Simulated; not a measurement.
# Zr2Sn2Pd, PBE: a self-consistent calculation at fixed positions

Program: an electronic-structure code (development build), plane waves with its own PAW datasets. The cell is a crystal's, with a point defect. It was generated, and needn't be a real material.

## Input

Lengths are in Å, energies in eV and positions fractional. Keys for the starting density, mixing and convergence are left out.

```yaml
crystal:
  lattice:
    - [-6.519067, 3.419659, 3.325044]
    - [3.130539, -0.028961, 3.096017]
    - [3.130245, 3.189748, -0.028666]
  atoms:
    - { symbol: Zr, position: [0.000906, 0.972863, 0.006872] }
    - { symbol: Zr, position: [0.524387, 0.483645, 0.477321] }
    - { symbol: Sn, position: [0.117824, 0.409856, 0.336988] }
    - { symbol: Sn, position: [0.62981, 0.851155, 0.914905] }
    - { symbol: Pd, position: [0.217601, 0.728658, 0.751189] }
kpoints:
  mp_grid: { grid: [3, 5, 5], shift: [0.0, 0.5, 0.0] }
magnetization:
  spin_polarized: false
scf:
  occupations: { method: fermi_dirac }
  lower_state_search: "off"
hamiltonian:
  pseudopotentials: { kind: paw }
  xc: pbe
basis:
  ecutwfc: 420
```

## Result

- Free energy: -27386.9525 eV per cell, -5477.3905 eV per atom (its zero depends on the PAW datasets)
- Energy extrapolated to zero smearing: -27386.9245 eV per cell
- Valence electrons: 70
- k-points at the start of the run: 38
- Spin: not polarised

Electrons near each atom are the smooth valence density's integral over a sphere (radii in Å: Zr 1.40, Sn 1.40, Pd 1.40). The spheres may overlap, only waves up to 11 Å⁻¹ are summed, and the values aren't ionic charges.

| Atom | Electrons |
|---|---|
| Zr 1 | 10.07 |
| Zr 2 | 10.04 |
| Sn 3 | 12.74 |
| Sn 4 | 12.70 |
| Pd 5 | 17.33 |

Long-wave Fourier components of the smooth valence density, as its integral over the cell times exp(-iG·r), in electrons:

| h k l | d, Å | Re | Im |
|---|---|---|---|
| 1 0 0 | 7.650 | 4.18 | -14.2 |
| 0 0 1 | 3.855 | 3.63 | 8.85 |
| 2 0 0 | 3.825 | 2.29 | -27.4 |
| 1 -1 -1 | 3.778 | -0.84 | 15.7 |
| 0 1 0 | 3.773 | -4.29 | 16.5 |
| 1 0 -1 | 3.671 | 0.62 | 14.0 |
| 1 -1 0 | 3.667 | -0.18 | 14.6 |
| 0 1 1 | 3.625 | 1.55 | 19.9 |
| 1 0 1 | 3.252 | 8.09 | 1.94 |
| 2 -1 -1 | 3.191 | 6.05 | -1.77 |
| 1 1 0 | 3.158 | 6.84 | 5.16 |
| 2 -1 0 | 2.979 | -6.00 | 15.1 |
| 2 0 -1 | 2.945 | -2.07 | 11.2 |
| 1 1 1 | 2.932 | -4.94 | 12.0 |

This state isn't known to be the ground state.
